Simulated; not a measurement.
# CdF6Cr, PBE: a self-consistent calculation at fixed positions

Program: an electronic-structure code (development build), plane waves with its own PAW datasets. The cell is a crystal's, with a point defect. It was generated, and needn't be a real material.

## Input

Lengths are in Å, energies in eV and positions fractional. Keys for the starting density, mixing and convergence are left out.

```yaml
crystal:
  lattice:
    - [2.577104, 4.399334, -0.044672]
    - [-2.575896, 4.398637, -0.079475]
    - [0.031365, -2.998081, 4.709126]
  atoms:
    - { symbol: Cd, position: [0.519748, 0.447861, 0.454931] }
    - { symbol: F, position: [0.034852, 0.001648, 0.999405] }
    - { symbol: F, position: [0.236563, 0.594915, 0.770439] }
    - { symbol: F, position: [0.917054, 0.232065, 0.75768] }
    - { symbol: F, position: [0.619543, 0.917686, 0.795492] }
    - { symbol: F, position: [0.803746, 0.365644, 0.245439] }
    - { symbol: Cr, position: [0.042728, 0.716123, 0.162387] }
    - { symbol: F, position: [0.343406, 0.127037, 0.226335] }
kpoints:
  mp_grid: { grid: [4, 4, 4], shift: [0.5, 0.0, 0.5] }
magnetization:
  spin_polarized: false
scf:
  occupations: { method: fermi_dirac }
  lower_state_search: "off"
hamiltonian:
  pseudopotentials: { kind: paw }
  xc: pbe
basis:
  ecutwfc: 420
```

## Result

- Free energy: -16467.4999 eV per cell, -2058.4375 eV per atom (its zero depends on the PAW datasets)
- Energy extrapolated to zero smearing: -16467.2685 eV per cell
- Valence electrons: 76
- k-points at the start of the run: 32
- Spin: not polarised

Electrons near each atom are the smooth valence density's integral over a sphere (radii in Å: Cd 1.40, F 0.96, Cr 1.40). The spheres may overlap, only waves up to 11 Å⁻¹ are summed, and the values aren't ionic charges.

| Atom | Electrons |
|---|---|
| Cd 1 | 19.17 |
| F 2 | 6.55 |
| F 3 | 6.55 |
| F 4 | 6.62 |
| F 5 | 6.57 |
| F 6 | 6.64 |
| Cr 7 | 12.69 |
| F 8 | 6.72 |

Long-wave Fourier components of the smooth valence density, as its integral over the cell times exp(-iG·r), in electrons:

| h k l | d, Å | Re | Im |
|---|---|---|---|
| 0 0 1 | 4.666 | 0.35 | -7.88 |
| 1 0 0 | 4.235 | 0.49 | -0.44 |
| 1 1 -1 | 4.230 | -12.5 | 2.84 |
| 0 1 0 | 4.205 | -10.2 | -3.25 |
| 0 1 -1 | 3.797 | 21.6 | 3.54 |
| 1 0 -1 | 3.758 | 26.0 | -3.03 |
| 1 1 0 | 3.677 | 18.6 | 7.45 |
| 1 1 -2 | 2.777 | 11.6 | -4.49 |
| 1 0 1 | 2.747 | 18.2 | -4.89 |
| 0 1 1 | 2.716 | 15.1 | 14.0 |
| 1 -1 0 | 2.576 | 1.48 | -7.12 |
| 2 1 -1 | 2.549 | -0.54 | -3.46 |
| 1 2 -1 | 2.548 | -0.49 | -2.55 |
| 0 1 -2 | 2.397 | -10.1 | 4.19 |

This state isn't known to be the ground state.
